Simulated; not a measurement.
# Pt2ZnHg, a composed functional: a self-consistent calculation at fixed positions

Program: an electronic-structure code (development build), plane waves with its own PAW datasets. The cell is a known structure type with other elements put in, then strained and with its atoms displaced. It was generated, and needn't be a real material.

## Input

Lengths are in Å, energies in eV and positions fractional. Keys for the starting density, mixing and convergence are left out.

```yaml
crystal:
  lattice:
    - [2.806049, 0.100688, 0.038437]
    - [0.100688, 2.826344, 0.073514]
    - [0.095959, 0.183532, 7.410678]
  atoms:
    - { symbol: Pt, position: [0.405705, 0.470622, 0.226649] }
    - { symbol: Pt, position: [0.427665, 0.549036, 0.778914] }
    - { symbol: Zn, position: [0.995474, 0.99333, 0.028136] }
    - { symbol: Hg, position: [0.062005, 0.920253, 0.524123] }
kpoints:
  mp_grid: { grid: [6, 6, 3], shift: [0.5, 0.0, 0.0] }
magnetization:
  spin_polarized: false
scf:
  occupations: { method: methfessel_paxton, width: 0.1915 }
  lower_state_search: "off"
hamiltonian:
  pseudopotentials: { kind: paw }
  xc:
    exchange: { pbe: { weight: 1.0, kappa: 1.229, mu: 0.1755 } }
    correlation: lda
basis:
  ecutwfc: 420
```

## Result

- Free energy: -42277.1407 eV per cell, -10569.2852 eV per atom (its zero depends on the PAW datasets)
- Energy extrapolated to zero smearing: -42277.1407 eV per cell
- Valence electrons: 68
- k-points at the start of the run: 54
- Spin: not polarised

Electrons near each atom are the smooth valence density's integral over a sphere (radii in Å: Pt 1.40, Zn 1.40, Hg 1.40). The spheres may overlap, only waves up to 11 Å⁻¹ are summed, and the values aren't ionic charges.

| Atom | Electrons |
|---|---|
| Pt 1 | 17.31 |
| Pt 2 | 17.33 |
| Zn 3 | 11.96 |
| Hg 4 | 19.05 |

Long-wave Fourier components of the smooth valence density, as its integral over the cell times exp(-iG·r), in electrons:

| h k l | d, Å | Re | Im |
|---|---|---|---|
| 0 0 1 | 7.402 | -1.71 | 0.71 |
| 0 0 2 | 3.701 | -1.73 | -6.74 |
| 0 1 0 | 2.818 | -1.35 | 7.29 |
| 1 0 0 | 2.800 | 1.43 | -14.5 |
| 0 1 1 | 2.678 | -10.5 | -4.31 |
| 1 0 1 | 2.640 | -5.63 | 2.39 |
| 1 0 -1 | 2.599 | -4.56 | 3.23 |
| 0 1 -1 | 2.592 | 0.44 | -5.01 |
| 0 0 3 | 2.467 | -11.2 | 1.14 |
| 0 1 2 | 2.297 | 29.4 | -1.60 |
| 1 0 2 | 2.259 | 26.4 | -1.43 |
| 1 0 -2 | 2.208 | 27.7 | 9.48 |
| 0 1 -2 | 2.191 | 27.3 | 8.64 |
| 1 1 0 | 2.060 | 26.1 | 7.08 |

This state isn't known to be the ground state.
